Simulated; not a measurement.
# Mo4Se8Ga, PBE: a self-consistent calculation at fixed positions

Program: an electronic-structure code (development build), plane waves with its own PAW datasets. The cell is a slab in vacuum. It was generated, and needn't be a real material.

## Input

Lengths are in Å, energies in eV and positions fractional. Keys for the starting density, mixing and convergence are left out.

```yaml
crystal:
  lattice:
    - [10.385079, 0.0, 0.0]
    - [0.392212, -7.494501, 0.0]
    - [0.0, 0.0, 15.108141]
  atoms:
    - { symbol: Mo, position: [0.786609, 0.200198, 0.198936], spin: 2.0 }
    - { symbol: Mo, position: [0.994875, 0.37943, 0.089479], spin: 2.0 }
    - { symbol: Mo, position: [0.796021, 0.604975, 0.202375], spin: -2.0 }
    - { symbol: Mo, position: [0.505518, 0.892724, 0.047092], spin: 2.0 }
    - { symbol: Se, position: [0.032974, 0.658203, 0.193975] }
    - { symbol: Se, position: [0.255492, 0.897091, 0.083022] }
    - { symbol: Se, position: [0.037382, 0.127462, 0.187818] }
    - { symbol: Se, position: [0.766488, 0.389852, 0.071277] }
    - { symbol: Se, position: [0.547421, 0.654603, 0.181083] }
    - { symbol: Se, position: [0.787188, 0.886692, 0.081834] }
    - { symbol: Se, position: [0.541982, 0.120446, 0.187375] }
    - { symbol: Se, position: [0.274397, 0.407717, 0.058813] }
    - { symbol: Ga, position: [0.395778, 0.393869, 0.18369] }
kpoints:
  mp_grid: { grid: [2, 3, 1], shift: [0.0, 0.5, 0.0] }
magnetization:
  spin_polarized: true
scf:
  occupations: { method: cold, width: 0.0619 }
hamiltonian:
  pseudopotentials: { kind: paw }
  xc: pbe
basis:
  ecutwfc: 420
```

## Result

- Free energy: -67352.6815 eV per cell, -5180.9755 eV per atom (its zero depends on the PAW datasets)
- Energy extrapolated to zero smearing: -67352.6837 eV per cell
- Valence electrons: 197
- k-points at the start of the run: 4
- Spin: collinear
- Total spin moment of the cell: about 3.6 μB

Electrons near each atom are the smooth valence density's integral over a sphere (radii in Å: Mo 1.40, Se 1.40, Ga 1.40). The spheres may overlap, only waves up to 11 Å⁻¹ are summed, and the values aren't ionic charges. The spin moments are the program's own, from other spheres that don't overlap.

| Atom | Electrons | Spin moment, μB |
|---|---|---|
| Mo 1 | 12.42 | 1.10 |
| Mo 2 | 12.50 | 0.40 |
| Mo 3 | 12.40 | -0.73 |
| Mo 4 | 12.16 | 2.27 |
| Se 5 | 14.89 | -0.01 |
| Se 6 | 14.72 | -0.38 |
| Se 7 | 14.95 | -0.06 |
| Se 8 | 15.24 | -0.02 |
| Se 9 | 14.95 | -0.02 |
| Se 10 | 14.81 | -0.04 |
| Se 11 | 14.95 | -0.05 |
| Se 12 | 14.92 | -0.05 |
| Ga 13 | 11.97 | 0.02 |

Long-wave Fourier components of the smooth valence density, as the integral over the cell of the density times exp(-iG·r), in electrons:

| h k l | d, Å | Re | Im |
|---|---|---|---|
| 0 0 1 | 15.108 | 118 | -135 |
| 1 0 0 | 10.371 | -0.37 | 20.0 |
| 1 0 1 | 8.550 | 17.0 | 2.92 |
| 1 0 -1 | 8.550 | -21.8 | 8.22 |
| 0 0 2 | 7.554 | -19.3 | -131 |
| 0 1 0 | 7.495 | -10.9 | -7.45 |
| 0 1 1 | 6.714 | -10.9 | 7.20 |
| 0 1 -1 | 6.714 | 3.28 | -12.5 |
| 1 1 0 | 6.231 | -10.1 | -8.53 |
| 1 0 2 | 6.106 | 6.92 | -17.3 |
| 1 0 -2 | 6.106 | -16.2 | -14.2 |
| 1 -1 0 | 5.929 | -9.42 | 7.77 |
| 1 1 1 | 5.760 | -12.8 | -7.84 |
| 1 1 -1 | 5.760 | -8.64 | -11.0 |

This state isn't known to be the ground state.
